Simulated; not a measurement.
# BaF5Cr, PBE: a self-consistent calculation at fixed positions

Program: an electronic-structure code (development build), plane waves with its own PAW datasets. The cell is a crystal's, with a point defect. It was generated, and needn't be a real material.

## Input

Lengths are in Å, energies in eV and positions fractional. Keys for the starting density, mixing and convergence are left out.

```yaml
crystal:
  lattice:
    - [3.450221, 2.11953, 2.325976]
    - [-3.408698, 2.004325, 2.364465]
    - [-0.079009, -4.114947, 2.3373]
  atoms:
    - { symbol: Ba, position: [0.492251, 0.487097, 0.479943] }
    - { symbol: F, position: [0.245446, 0.876717, 0.283415] }
    - { symbol: F, position: [0.264407, 0.239794, 0.929889] }
    - { symbol: F, position: [0.900068, 0.255098, 0.279246] }
    - { symbol: F, position: [0.760586, 0.12806, 0.747147] }
    - { symbol: F, position: [0.738401, 0.755207, 0.110115] }
    - { symbol: Cr, position: [0.998839, 0.98872, 0.977159] }
kpoints:
  mp_grid: { grid: [4, 4, 4], shift: [0.0, 0.0, 0.0] }
magnetization:
  spin_polarized: false
scf:
  occupations: { method: gaussian, width: 0.0324 }
  lower_state_search: "off"
hamiltonian:
  pseudopotentials: { kind: paw }
  xc: pbe
basis:
  ecutwfc: 420
```

## Result

- Free energy: -13372.6643 eV per cell, -1910.3806 eV per atom (its zero depends on the PAW datasets)
- Energy extrapolated to zero smearing: -13372.6571 eV per cell
- Valence electrons: 59
- k-points at the start of the run: 36
- Spin: not polarised

Electrons near each atom are the smooth valence density's integral over a sphere (radii in Å: Ba 1.40, F 0.96, Cr 1.40). The spheres may overlap, only waves up to 11 Å⁻¹ are summed, and the values aren't ionic charges.

| Atom | Electrons |
|---|---|
| Ba 1 | 7.40 |
| F 2 | 6.77 |
| F 3 | 6.81 |
| F 4 | 6.72 |
| F 5 | 6.84 |
| F 6 | 6.77 |
| Cr 7 | 15.97 |

Long-wave Fourier components of the smooth valence density, as its integral over the cell times exp(-iG·r), in electrons:

| h k l | d, Å | Re | Im |
|---|---|---|---|
| 0 0 1 | 4.632 | 13.3 | -6.80 |
| 1 0 0 | 4.579 | 10.1 | 3.60 |
| 0 1 0 | 4.548 | 14.7 | -6.16 |
| 1 0 -1 | 3.582 | 15.0 | 2.53 |
| 0 1 -1 | 3.479 | 5.21 | -1.49 |
| 1 -1 0 | 3.428 | 14.3 | 3.63 |
| 1 1 0 | 3.058 | 13.1 | -3.81 |
| 0 1 1 | 3.053 | 20.4 | 2.46 |
| 1 0 1 | 3.006 | 9.09 | -2.40 |
| 1 1 -1 | 2.829 | 7.05 | 2.41 |
| 1 -1 -1 | 2.799 | 18.7 | -3.83 |
| 1 -1 1 | 2.714 | 12.9 | 2.12 |
| 1 1 1 | 2.342 | -13.5 | 1.17 |
| 0 0 2 | 2.316 | -0.13 | 5.07 |

This state isn't known to be the ground state.
